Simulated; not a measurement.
# MoI2O2, PBE with spin-orbit coupling: a self-consistent calculation at fixed positions

Program: an electronic-structure code (development build), plane waves with its own PAW datasets. The cell is a known structure type with other elements put in, then strained and with its atoms displaced. It was generated, and needn't be a real material.

## Input

Lengths are in Å, energies in eV and positions fractional. Keys for the starting density, mixing and convergence are left out.

```yaml
crystal:
  lattice:
    - [0.004742, 3.946901, 0.021772]
    - [3.734776, 0.004552, -0.039565]
    - [1.957516, 1.92937, -8.403197]
  atoms:
    - { symbol: Mo, position: [0.985273, 0.990836, 0.007598], spin: 2, spin_axis: [0.22141, 0.21822, -0.95045] }
    - { symbol: I, position: [0.161259, 0.173341, 0.676106] }
    - { symbol: I, position: [0.840078, 0.841532, 0.322894] }
    - { symbol: O, position: [0.509776, 0.99024, 0.001231] }
    - { symbol: O, position: [0.981407, 0.496208, 0.000748] }
kpoints:
  mp_grid: { grid: [5, 5, 2], shift: [0.0, 0.5, 0.5] }
magnetization:
  noncollinear: true
  spin_orbit: true
scf:
  occupations: { method: fermi_dirac }
hamiltonian:
  pseudopotentials: { kind: paw_fr }
  xc: pbe
basis:
  ecutwfc: 420
```

## Result

- Free energy: -21124.5071 eV per cell, -4224.9014 eV per atom (its zero depends on the PAW datasets)
- Energy extrapolated to zero smearing: -21124.4790 eV per cell
- Valence electrons: 60
- k-points at the start of the run: 50
- Spin: spinor wavefunctions, with every site's spin moment under 0.01 μB

Electrons near each atom are the smooth valence density's integral over a sphere (radii in Å: Mo 1.40, I 1.40, O 0.95). The spheres may overlap, only waves up to 11 Å⁻¹ are summed, and the values aren't ionic charges.

| Atom | Electrons |
|---|---|
| Mo 1 | 13.32 |
| I 2 | 15.03 |
| I 3 | 15.07 |
| O 4 | 5.65 |
| O 5 | 5.78 |

Long-wave Fourier components of the smooth valence density, as its integral over the cell times exp(-iG·r), in electrons:

| h k l | d, Å | Re | Im |
|---|---|---|---|
| 0 0 1 | 8.393 | 10.3 | -0.70 |
| 0 0 2 | 4.196 | 4.68 | -1.19 |
| 1 0 0 | 3.852 | 22.1 | 1.72 |
| 1 0 1 | 3.833 | 21.7 | 1.33 |
| 0 1 1 | 3.661 | 21.8 | -0.30 |
| 0 1 0 | 3.629 | 20.6 | 0.14 |
| 1 0 -1 | 3.242 | -13.4 | 2.15 |
| 1 0 2 | 3.208 | -13.2 | 0.78 |
| 0 1 2 | 3.137 | -13.0 | 0.66 |
| 0 1 -1 | 3.076 | -12.9 | 2.04 |
| 0 0 3 | 2.797 | 33.9 | -0.97 |
| 1 1 1 | 2.716 | 16.9 | -0.68 |
| 1 -1 0 | 2.709 | 16.9 | 1.16 |
| 1 -1 -1 | 2.595 | -8.76 | 0.35 |

This state isn't known to be the ground state.
